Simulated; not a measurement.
# HoBr4, r2SCAN: a self-consistent calculation at fixed positions

Program: an electronic-structure code (development build), plane waves with its own PAW datasets. The system is an isolated atom, molecule or cluster in a periodic box.

## Input

Lengths are in Å, energies in eV and positions fractional. Keys for the starting density, mixing and convergence are left out.

```yaml
crystal:
  lattice:
    - [11.49246, 0.0, 0.0]
    - [0.0, 11.690078, 0.0]
    - [0.0, 0.0, 11.656223]
  atoms:
    - { symbol: Ho, position: [0.559928824, 0.462919254, 0.459703301], spin: 4 }
    - { symbol: Br, position: [0.686793606, 0.307911709, 0.308806037] }
    - { symbol: Br, position: [0.616863271, 0.418088131, 0.691193963] }
    - { symbol: Br, position: [0.313206394, 0.418263724, 0.431934399] }
    - { symbol: Br, position: [0.612537102, 0.692088291, 0.408269171] }
kpoints:
  mp_grid: { grid: [1, 1, 1], shift: [0.0, 0.0, 0.0] }
magnetization:
  spin_polarized: true
scf:
  occupations: { method: cold, width: 0.0165 }
hamiltonian:
  pseudopotentials: { kind: paw }
  xc: r2scan
basis:
  ecutwfc: 500
```

## Result

- Free energy: -22508.6226 eV per cell, -4501.7245 eV per atom (its zero depends on the PAW datasets)
- Energy extrapolated to zero smearing: -22508.6226 eV per cell
- Valence electrons: 49
- k-points at the start of the run: 1
- Spin: collinear
- Total spin moment of the cell: about 5.0 μB

Electrons near each atom are the smooth valence density's integral over a sphere (radii in Å: Ho 1.40, Br 1.40). The spheres may overlap, only waves up to 11 Å⁻¹ are summed, and the values aren't ionic charges. The spin moments are the program's own, from other spheres that don't overlap.

| Atom | Electrons | Spin moment, μB |
|---|---|---|
| Ho 1 | 18.51 | 3.94 |
| Br 2 | 5.95 | 0.24 |
| Br 3 | 5.98 | 0.18 |
| Br 4 | 5.95 | 0.23 |
| Br 5 | 6.00 | 0.14 |

Long-wave Fourier components of the smooth valence density, as its integral over the cell times exp(-iG·r), in electrons:

| h k l | d, Å | Re | Im |
|---|---|---|---|
| 0 1 0 | 11.690 | -35.6 | -11.1 |
| 0 0 1 | 11.656 | -35.7 | -11.4 |
| 1 0 0 | 11.492 | -33.6 | 16.1 |
| 0 1 1 | 8.254 | 25.9 | 10.5 |
| 0 1 -1 | 8.254 | 29.3 | 0.25 |
| 1 1 0 | 8.195 | 28.3 | -3.58 |
| 1 -1 0 | 8.195 | 23.5 | -14.3 |
| 1 0 1 | 8.184 | 29.0 | -2.59 |
| 1 0 -1 | 8.184 | 22.9 | -14.5 |
| 1 1 1 | 6.704 | -19.4 | -1.03 |
| 1 1 -1 | 6.704 | -19.6 | 5.57 |
| 1 -1 1 | 6.704 | -20.5 | 5.21 |
| 1 -1 -1 | 6.704 | -24.2 | 10.8 |
| 0 2 0 | 5.845 | 13.3 | 17.5 |

A later search on this cell and these settings reached a state 1.1 meV per atom lower, so the state above isn't the ground state.
